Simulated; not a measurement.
# Pt2Hg2As2S6, r2SCAN: a self-consistent calculation at fixed positions

Program: an electronic-structure code (development build), plane waves with its own PAW datasets. The cell is a known structure type with other elements put in, at an estimated volume, with no exact symmetry. It was generated, and needn't be a real material.

## Input

Lengths are in Å, energies in eV and positions fractional. Keys for the starting density, mixing and convergence are left out.

```yaml
crystal:
  lattice:
    - [-7.72412639, 0.01736637, 0.08015271]
    - [-1.42918396, -5.62368439, 2.88539319]
    - [-1.45453109, 5.67984219, 2.97888596]
  atoms:
    - { symbol: Pt, position: [0.756682, 0.995287, 0.041724] }
    - { symbol: Pt, position: [0.288649, 0.996104, 0.946591] }
    - { symbol: Hg, position: [0.198206, 0.682772, 0.331905] }
    - { symbol: Hg, position: [0.721391, 0.336937, 0.715479] }
    - { symbol: As, position: [0.690725, 0.696989, 0.372598] }
    - { symbol: As, position: [0.219172, 0.360725, 0.662211] }
    - { symbol: S, position: [0.568534, 0.451916, 0.457589] }
    - { symbol: S, position: [0.096562, 0.461014, 0.447119] }
    - { symbol: S, position: [0.024944, 0.178595, 0.741719] }
    - { symbol: S, position: [0.533011, 0.734448, 0.189199] }
    - { symbol: S, position: [0.573276, 0.029768, 0.766689] }
    - { symbol: S, position: [0.06829, 0.758418, 0.031239] }
kpoints:
  mp_grid: { grid: [3, 4, 4], shift: [0.0, 0.5, 0.0] }
magnetization:
  spin_polarized: false
scf:
  occupations: { method: fermi_dirac }
  lower_state_search: "off"
hamiltonian:
  pseudopotentials: { kind: paw }
  xc: r2scan
basis:
  ecutwfc: 500
```

## Result

- Free energy: -67890.2373 eV per cell, -5657.5198 eV per atom (its zero depends on the PAW datasets)
- Energy extrapolated to zero smearing: -67890.1655 eV per cell
- Valence electrons: 142
- k-points at the start of the run: 24
- Spin: not polarised

Electrons near each atom are the smooth valence density's integral over a sphere (radii in Å: Pt 1.40, Hg 1.40, As 1.40, S 1.32). The spheres may overlap, only waves up to 11 Å⁻¹ are summed, and the values aren't ionic charges.

| Atom | Electrons |
|---|---|
| Pt 1 | 16.75 |
| Pt 2 | 16.75 |
| Hg 3 | 18.79 |
| Hg 4 | 18.63 |
| As 5 | 14.72 |
| As 6 | 14.35 |
| S 7 | 5.33 |
| S 8 | 5.68 |
| S 9 | 5.40 |
| S 10 | 5.67 |
| S 11 | 5.53 |
| S 12 | 5.38 |

Long-wave Fourier components of the smooth valence density, as its integral over the cell times exp(-iG·r), in electrons:

| h k l | d, Å | Re | Im |
|---|---|---|---|
| 1 0 0 | 6.896 | -3.32 | 0.09 |
| 0 1 -1 | 5.651 | -3.60 | -2.34 |
| 1 0 1 | 5.313 | -3.86 | 2.81 |
| 1 1 0 | 5.251 | 3.51 | 2.44 |
| 0 0 1 | 5.219 | -0.94 | 5.75 |
| 0 1 0 | 5.149 | -0.35 | 5.65 |
| 1 1 -1 | 4.378 | -9.80 | 1.39 |
| 1 -1 1 | 4.364 | 4.16 | -9.26 |
| 2 0 1 | 3.623 | -8.89 | 16.0 |
| 2 1 0 | 3.607 | 5.36 | 22.1 |
| 1 0 -1 | 3.534 | 1.39 | 2.52 |
| 1 -1 0 | 3.508 | -10.2 | 5.21 |
| 2 0 0 | 3.448 | -51.7 | -30.2 |
| 1 1 1 | 3.266 | 10.6 | -0.22 |

This state isn't known to be the ground state.
